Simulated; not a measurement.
# O8V4, PBEsol: a self-consistent calculation at fixed positions

Program: an electronic-structure code (development build), plane waves with its own PAW datasets. The cell is strained, with displaced atoms. It was generated, and needn't be a real material.

## Input

Lengths are in Å, energies in eV and positions fractional. Keys for the starting density, mixing and convergence are left out.

```yaml
crystal:
  lattice:
    - [4.60985012, 2.83865165, -0.07179108]
    - [4.60482088, -2.83072513, -0.14600982]
    - [0.13274521, -0.05834384, -4.41287982]
  atoms:
    - { symbol: O, position: [0.13058445, 0.1069802, 0.20821064] }
    - { symbol: O, position: [0.8700882, 0.89216991, 0.79908736] }
    - { symbol: V, position: [0.26686955, 0.72954258, 0.99248779] }
    - { symbol: V, position: [0.74673932, 0.25648861, 0.99641413] }
    - { symbol: V, position: [0.24725825, 0.23632372, 0.47467697] }
    - { symbol: V, position: [0.78811089, 0.74740676, 0.50200993] }
    - { symbol: O, position: [0.35777281, 0.90999893, 0.69056659] }
    - { symbol: O, position: [0.10419293, 0.62708588, 0.29653348] }
    - { symbol: O, position: [0.61719749, 0.10436246, 0.2971855] }
    - { symbol: O, position: [0.91348702, 0.36683235, 0.69396597] }
    - { symbol: O, position: [0.60490604, 0.63269106, 0.20536413] }
    - { symbol: O, position: [0.40328021, 0.38878964, 0.79404692] }
kpoints:
  mp_grid: { grid: [4, 4, 4], shift: [0.5, 0.5, 0.5] }
magnetization:
  spin_polarized: false
scf:
  occupations: { method: methfessel_paxton, width: 0.0911 }
  lower_state_search: "off"
hamiltonian:
  pseudopotentials: { kind: paw }
  xc: pbesol
basis:
  ecutwfc: 420
```

## Result

- Free energy: -16035.2263 eV per cell, -1336.2689 eV per atom (its zero depends on the PAW datasets)
- Energy extrapolated to zero smearing: -16035.2260 eV per cell
- Valence electrons: 100
- k-points at the start of the run: 32
- Spin: not polarised

Electrons near each atom are the smooth valence density's integral over a sphere (radii in Å: O 0.95, V 1.40). The spheres may overlap, only waves up to 11 Å⁻¹ are summed, and the values aren't ionic charges.

| Atom | Electrons |
|---|---|
| O 1 | 5.76 |
| O 2 | 5.74 |
| V 3 | 13.71 |
| V 4 | 13.50 |
| V 5 | 14.10 |
| V 6 | 13.85 |
| O 7 | 5.76 |
| O 8 | 5.84 |
| O 9 | 5.78 |
| O 10 | 5.77 |
| O 11 | 5.66 |
| O 12 | 5.70 |

Long-wave Fourier components of the smooth valence density, as its integral over the cell times exp(-iG·r), in electrons:

| h k l | d, Å | Re | Im |
|---|---|---|---|
| 1 0 0 | 4.832 | 1.47 | -1.10 |
| 0 1 0 | 4.820 | 1.06 | -0.04 |
| 1 1 0 | 4.602 | -0.21 | 1.05 |
| 0 0 1 | 4.407 | -0.79 | -1.04 |
| 0 1 1 | 3.338 | -2.07 | -0.12 |
| 1 1 1 | 3.272 | 35.2 | 2.45 |
| 1 0 1 | 3.266 | -5.10 | 1.38 |
| 1 0 -1 | 3.247 | -2.94 | 0.20 |
| 0 1 -1 | 3.174 | -2.70 | 0.55 |
| 1 1 -1 | 3.101 | 34.9 | -2.87 |
| 1 -1 0 | 2.834 | 0.23 | -1.29 |
| 2 1 0 | 2.701 | -8.56 | -0.58 |
| 1 2 0 | 2.695 | -6.13 | -0.74 |
| 2 0 0 | 2.416 | -22.6 | 3.63 |

This state isn't known to be the ground state.
